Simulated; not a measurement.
# K2ScF6Na, PBE: a self-consistent calculation at fixed positions

Program: an electronic-structure code (development build), plane waves with its own PAW datasets. The cell is strained, with displaced atoms. It was generated, and needn't be a real material.

## Input

Lengths are in Å, energies in eV and positions fractional. Keys for the starting density, mixing and convergence are left out.

```yaml
crystal:
  lattice:
    - [-0.077925, 4.310564, 4.204717]
    - [4.337341, -0.018262, 4.145053]
    - [4.213993, 4.127552, 0.105087]
  atoms:
    - { symbol: K, position: [0.23304, 0.243084, 0.245519] }
    - { symbol: K, position: [0.779824, 0.781954, 0.646838] }
    - { symbol: Sc, position: [0.011586, 0.067512, 0.971918] }
    - { symbol: F, position: [0.762062, 0.28279, 0.171084] }
    - { symbol: F, position: [0.236464, 0.780402, 0.29175] }
    - { symbol: F, position: [0.291195, 0.731923, 0.780738] }
    - { symbol: F, position: [0.821622, 0.149248, 0.750567] }
    - { symbol: F, position: [0.224689, 0.278631, 0.748747] }
    - { symbol: F, position: [0.812654, 0.707323, 0.236656] }
    - { symbol: Na, position: [0.489141, 0.491404, 0.516169] }
kpoints:
  mp_grid: { grid: [4, 4, 4], shift: [0.0, 0.5, 0.5] }
magnetization:
  spin_polarized: false
scf:
  occupations: { method: fermi_dirac }
  lower_state_search: "off"
hamiltonian:
  pseudopotentials: { kind: paw }
  xc: pbe
basis:
  ecutwfc: 420
```

## Result

- Free energy: -11562.0162 eV per cell, -1156.2016 eV per atom (its zero depends on the PAW datasets)
- Energy extrapolated to zero smearing: -11562.0162 eV per cell
- Valence electrons: 80
- k-points at the start of the run: 32
- Spin: not polarised

Electrons near each atom are the smooth valence density's integral over a sphere (radii in Å: K 1.40, Sc 1.40, F 0.96, Na 1.40). The spheres may overlap, only waves up to 11 Å⁻¹ are summed, and the values aren't ionic charges.

| Atom | Electrons |
|---|---|
| K 1 | 7.84 |
| K 2 | 7.87 |
| Sc 3 | 10.89 |
| F 4 | 6.77 |
| F 5 | 6.71 |
| F 6 | 6.69 |
| F 7 | 6.75 |
| F 8 | 6.83 |
| F 9 | 6.69 |
| Na 10 | 8.75 |

Long-wave Fourier components of the smooth valence density, as its integral over the cell times exp(-iG·r), in electrons:

| h k l | d, Å | Re | Im |
|---|---|---|---|
| 1 0 0 | 4.994 | 8.49 | -2.10 |
| 0 1 0 | 4.897 | 1.67 | -2.50 |
| 1 1 1 | 4.878 | 0.95 | -2.35 |
| 0 0 1 | 4.714 | -0.28 | 1.66 |
| 0 1 1 | 4.311 | 13.5 | -4.81 |
| 1 0 1 | 4.222 | 14.9 | -0.40 |
| 1 1 0 | 4.120 | 14.2 | -2.61 |
| 1 -1 0 | 3.091 | 14.1 | 5.90 |
| 2 1 1 | 3.009 | 11.3 | 2.18 |
| 1 2 1 | 2.997 | 7.97 | -0.32 |
| 1 0 -1 | 2.960 | 10.6 | 0.83 |
| 1 1 2 | 2.947 | 12.9 | 5.22 |
| 0 1 -1 | 2.892 | 8.52 | -11.5 |
| 1 -1 -1 | 2.619 | 7.84 | -1.65 |

This state isn't known to be the ground state.
